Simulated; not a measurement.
# Sb4Ce4Te4, r2SCAN: a self-consistent calculation at fixed positions

Program: an electronic-structure code (development build), plane waves with its own PAW datasets. The cell is strained, with displaced atoms. It was generated, and needn't be a real material.

## Input

Lengths are in Å, energies in eV and positions fractional. Keys for the starting density, mixing and convergence are left out.

```yaml
crystal:
  lattice:
    - [19.430215, -0.052764, -0.056654]
    - [-0.01206, 4.382277, 0.008345]
    - [-0.012991, 0.008372, 4.399883]
  atoms:
    - { symbol: Sb, position: [0.500766, 0.735461, 0.22801] }
    - { symbol: Sb, position: [0.000616, 0.253647, 0.736238] }
    - { symbol: Sb, position: [0.002837, 0.73272, 0.247693] }
    - { symbol: Sb, position: [0.502984, 0.257667, 0.775375] }
    - { symbol: Ce, position: [0.361975, 0.245875, 0.26612] }
    - { symbol: Ce, position: [0.14083, 0.759285, 0.770145] }
    - { symbol: Ce, position: [0.86251, 0.265148, 0.245337] }
    - { symbol: Ce, position: [0.639748, 0.751481, 0.730435] }
    - { symbol: Te, position: [0.184366, 0.248582, 0.25919] }
    - { symbol: Te, position: [0.313429, 0.751734, 0.755455] }
    - { symbol: Te, position: [0.687397, 0.249236, 0.235009] }
    - { symbol: Te, position: [0.81364, 0.744993, 0.732998] }
kpoints:
  mp_grid: { grid: [1, 4, 4], shift: [0.0, 0.0, 0.5] }
magnetization:
  spin_polarized: false
scf:
  occupations: { method: gaussian, width: 0.04 }
  lower_state_search: standard
hamiltonian:
  pseudopotentials: { kind: paw }
  xc: r2scan
basis:
  ecutwfc: 500
```

## Result

- Free energy: -80349.3546 eV per cell, -6695.7795 eV per atom (its zero depends on the PAW datasets)
- Energy extrapolated to zero smearing: -80349.3377 eV per cell
- Valence electrons: 172
- k-points at the start of the run: 8
- Spin: not polarised

Electrons near each atom are the smooth valence density's integral over a sphere (radii in Å: Sb 1.40, Ce 1.40, Te 1.40). The spheres may overlap, only waves up to 11 Å⁻¹ are summed, and the values aren't ionic charges.

| Atom | Electrons |
|---|---|
| Sb 1 | 13.10 |
| Sb 2 | 13.09 |
| Sb 3 | 13.09 |
| Sb 4 | 13.10 |
| Ce 5 | 9.20 |
| Ce 6 | 9.21 |
| Ce 7 | 9.20 |
| Ce 8 | 9.21 |
| Te 9 | 14.22 |
| Te 10 | 14.22 |
| Te 11 | 14.22 |
| Te 12 | 14.22 |

Long-wave Fourier components of the smooth valence density, as the integral over the cell of the density times exp(-iG·r), in electrons:

| h k l | d, Å | Re | Im |
|---|---|---|---|
| 1 0 0 | 19.430 | 0.27 | 0.06 |
| 2 0 0 | 9.715 | 6.98 | -1.31 |
| 3 0 0 | 6.477 | -0.34 | -0.38 |
| 4 0 0 | 4.857 | 16.2 | -1.24 |
| 0 0 1 | 4.400 | 1.62 | -0.14 |
| 0 1 0 | 4.382 | -3.18 | -0.07 |
| 1 0 -1 | 4.297 | -3.64 | -0.19 |
| 1 0 1 | 4.286 | -3.93 | -0.82 |
| 1 -1 0 | 4.280 | -0.83 | -1.17 |
| 1 1 0 | 4.270 | -0.03 | -1.72 |
| 2 0 -1 | 4.017 | 10.2 | -0.88 |
| 2 -1 0 | 4.003 | 4.51 | -0.50 |
| 2 0 1 | 3.999 | -4.66 | -2.07 |
| 2 1 0 | 3.986 | -10.3 | -1.75 |

This state isn't known to be the ground state. Spin polarisation was switched off, and a magnetic state may lie much lower.
